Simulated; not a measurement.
# Ta, ωPBEh: a self-consistent calculation at fixed positions

Program: an electronic-structure code (development build), plane waves with its own PAW datasets. The cell is a known structure type with other elements put in, at an estimated volume. It was generated, and needn't be a real material.

## Input

Lengths are in Å, energies in eV and positions fractional. Keys for the starting density, mixing and convergence are left out.

```yaml
crystal:
  lattice:
    - [-1.701788, 1.701788, 1.701788]
    - [1.701788, -1.701788, 1.701788]
    - [1.701788, 1.701788, -1.701788]
  atoms:
    - { symbol: Ta, position: [0.0, 0.0, 0.0] }
kpoints:
  mp_grid: { grid: [5, 5, 5], shift: [0, 0, 0] }
magnetization:
  spin_polarized: false
scf:
  occupations: { method: fermi_dirac }
hamiltonian:
  pseudopotentials: { kind: paw }
  xc: wpbeh
basis:
  ecutwfc: 420
```

## Result

The hybrid ran on the mesh above. Its free energy and density were then corrected to a 7×7×7 mesh, by adding the change that a PBE run showed between the two meshes.

- Free energy: -9923.0302 eV per cell, -9923.0302 eV per atom (its zero depends on the PAW datasets)
- Valence electrons: 13
- k-points at the start of the run: 10
- Spin: not polarised

Electrons near each atom are the smooth valence density's integral over a sphere (radii in Å: Ta 1.40). The spheres may overlap, only waves up to 11 Å⁻¹ are summed, and the values aren't ionic charges.

| Atom | Electrons |
|---|---|
| Ta 1 | 11.09 |

Long-wave Fourier components of the smooth valence density, as its integral over the cell times exp(-iG·r), in electrons:

| h k l | d, Å | Re | Im |
|---|---|---|---|
| 1 0 -1 | 2.407 | 4.72 | 0.00 |
| 1 -1 0 | 2.407 | 4.72 | 0.00 |
| 0 0 1 | 2.407 | 4.72 | 0.00 |
| 0 1 0 | 2.407 | 4.72 | 0.00 |
| 0 1 -1 | 2.407 | 4.72 | 0.00 |
| 1 0 0 | 2.407 | 4.72 | 0.00 |
| 1 -1 -1 | 1.702 | 2.36 | 0.00 |
| 1 1 -1 | 1.702 | 2.36 | 0.00 |
| 1 -1 1 | 1.702 | 2.36 | 0.00 |
| 0 1 1 | 1.389 | 1.17 | 0.00 |
| 0 1 -2 | 1.389 | 1.17 | 0.00 |
| 0 2 -1 | 1.389 | 1.17 | 0.00 |
| 1 0 1 | 1.389 | 1.17 | 0.00 |
| 1 0 -2 | 1.389 | 1.17 | 0.00 |

This state isn't known to be the ground state.
